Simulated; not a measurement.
# CaTiO3, r2SCAN: a self-consistent calculation at fixed positions

Program: an electronic-structure code (development build), plane waves with its own PAW datasets. The cell is disordered. It was generated, and needn't be a real material.

## Input

Lengths are in Å, energies in eV and positions fractional. Keys for the starting density, mixing and convergence are left out.

```yaml
crystal:
  lattice:
    - [4.230399, 0.869249, -0.342819]
    - [-0.209724, 3.815351, -0.693331]
    - [0.727279, 0.083539, 4.007213]
  atoms:
    - { symbol: Ca, position: [0.129756, 0.972952, 0.344181] }
    - { symbol: Ti, position: [0.689976, 0.802842, 0.84997] }
    - { symbol: O, position: [0.622415, 0.583988, 0.321439] }
    - { symbol: O, position: [0.590392, 0.192998, 0.419033] }
    - { symbol: O, position: [0.304062, 0.482481, 0.687389] }
kpoints:
  mp_grid: { grid: [4, 5, 5], shift: [0.5, 0.5, 0.0] }
magnetization:
  spin_polarized: false
scf:
  occupations: { method: fermi_dirac }
  lower_state_search: "off"
hamiltonian:
  pseudopotentials: { kind: paw }
  xc: r2scan
basis:
  ecutwfc: 500
```

## Result

- Free energy: -6026.7672 eV per cell, -1205.3534 eV per atom (its zero depends on the PAW datasets)
- Energy extrapolated to zero smearing: -6026.6828 eV per cell
- Valence electrons: 40
- k-points at the start of the run: 50
- Spin: not polarised

Electrons near each atom are the smooth valence density's integral over a sphere (radii in Å: Ca 1.40, Ti 1.40, O 0.95). The spheres may overlap, only waves up to 11 Å⁻¹ are summed, and the values aren't ionic charges.

| Atom | Electrons |
|---|---|
| Ca 1 | 8.63 |
| Ti 2 | 10.61 |
| O 3 | 5.61 |
| O 4 | 5.62 |
| O 5 | 5.54 |

Long-wave Fourier components of the smooth valence density, as the integral over the cell of the density times exp(-iG·r), in electrons:

| h k l | d, Å | Re | Im |
|---|---|---|---|
| 1 0 0 | 4.241 | -8.19 | 4.56 |
| 0 0 1 | 3.983 | -7.27 | -1.02 |
| 0 1 0 | 3.769 | 1.78 | 6.57 |
| 1 0 1 | 3.113 | 0.39 | 2.50 |
| 1 1 0 | 3.106 | 0.33 | 0.62 |
| 0 1 -1 | 3.031 | 4.44 | 10.5 |
| 1 0 -1 | 2.732 | 2.08 | 5.85 |
| 1 -1 0 | 2.596 | 9.95 | 0.54 |
| 1 1 -1 | 2.519 | 0.03 | 7.03 |
| 0 1 1 | 2.516 | -3.58 | 1.85 |
| 1 -1 1 | 2.416 | -9.52 | 6.71 |
| 1 1 1 | 2.385 | -13.6 | -9.82 |
| 2 0 0 | 2.121 | -5.22 | -11.5 |
| 2 1 0 | 2.008 | 4.29 | -9.09 |

This state isn't known to be the ground state.
